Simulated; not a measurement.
# Br6C2H2, PBE: a self-consistent calculation at fixed positions

Program: an electronic-structure code (development build), plane waves with its own PAW datasets. The cell matches entry 1504397 of the Crystallography Open Database, at 1.025 times its volume per atom.

## Input

Lengths are in Å, energies in eV and positions fractional. Keys for the starting density, mixing and convergence are left out.

```yaml
crystal:
  lattice:
    - [6.363555, 0.0, 0.0]
    - [-3.181777, 5.511004, 0.0]
    - [0.0, 0.0, 7.209521]
  atoms:
    - { symbol: Br, position: [0.69166, 0.63432, 0.0] }
    - { symbol: Br, position: [0.05734, 0.69166, 0.5] }
    - { symbol: Br, position: [0.36568, 0.05734, 0.0] }
    - { symbol: Br, position: [0.30834, 0.36568, 0.5] }
    - { symbol: Br, position: [0.94266, 0.30834, 0.0] }
    - { symbol: Br, position: [0.63432, 0.94266, 0.5] }
    - { symbol: C, position: [0.6667, 0.3333, 0.08] }
    - { symbol: C, position: [0.3334, 0.6667, 0.58] }
    - { symbol: H, position: [0.6667, 0.3333, 0.231] }
    - { symbol: H, position: [0.3334, 0.6667, 0.731] }
kpoints:
  mp_grid: { grid: [3, 3, 3], shift: [0.0, 0.0, 0.0] }
magnetization:
  spin_polarized: false
scf:
  occupations: { method: fermi_dirac }
  lower_state_search: "off"
hamiltonian:
  pseudopotentials: { kind: paw }
  xc: pbe
basis:
  ecutwfc: 420
```

## Result

- Free energy: -17232.0995 eV per cell, -1723.2099 eV per atom (its zero depends on the PAW datasets)
- Energy extrapolated to zero smearing: -17232.0995 eV per cell
- Valence electrons: 52
- k-points at the start of the run: 14
- Spin: not polarised

Electrons near each atom are the smooth valence density's integral over a sphere (radii in Å: Br 1.40, C 1.06, H 0.66). The spheres may overlap, only waves up to 11 Å⁻¹ are summed, and the values aren't ionic charges.

| Atom | Electrons |
|---|---|
| Br 1 | 6.17 |
| Br 2 | 6.17 |
| Br 3 | 6.17 |
| Br 4 | 6.17 |
| Br 5 | 6.18 |
| Br 6 | 6.18 |
| C 7 | 4.07 |
| C 8 | 4.07 |
| H 9 | 0.87 |
| H 10 | 0.87 |

Long-wave Fourier components of the smooth valence density, as its integral over the cell times exp(-iG·r), in electrons:

| h k l | d, Å | Re | Im |
|---|---|---|---|
| 0 1 0 | 5.511 | -5.04 | 0.00 |
| 1 0 0 | 5.511 | -5.04 | 0.00 |
| 1 -1 0 | 5.511 | -5.04 | 0.00 |
| 0 1 1 | 4.378 | -3.68 | -9.54 |
| 0 1 -1 | 4.378 | 3.68 | -9.54 |
| 1 0 1 | 4.378 | 3.68 | 9.54 |
| 1 0 -1 | 4.378 | -3.68 | 9.54 |
| 1 -1 1 | 4.378 | -3.68 | -9.54 |
| 1 -1 -1 | 4.378 | 3.68 | -9.54 |
| 0 0 2 | 3.605 | 23.4 | -5.04 |
| 1 1 0 | 3.182 | -2.55 | 0.00 |
| 1 -2 0 | 3.182 | -2.55 | 0.00 |
| 2 -1 0 | 3.182 | -2.55 | 0.00 |
| 0 1 2 | 3.017 | -1.10 | 1.96 |

This state isn't known to be the ground state.
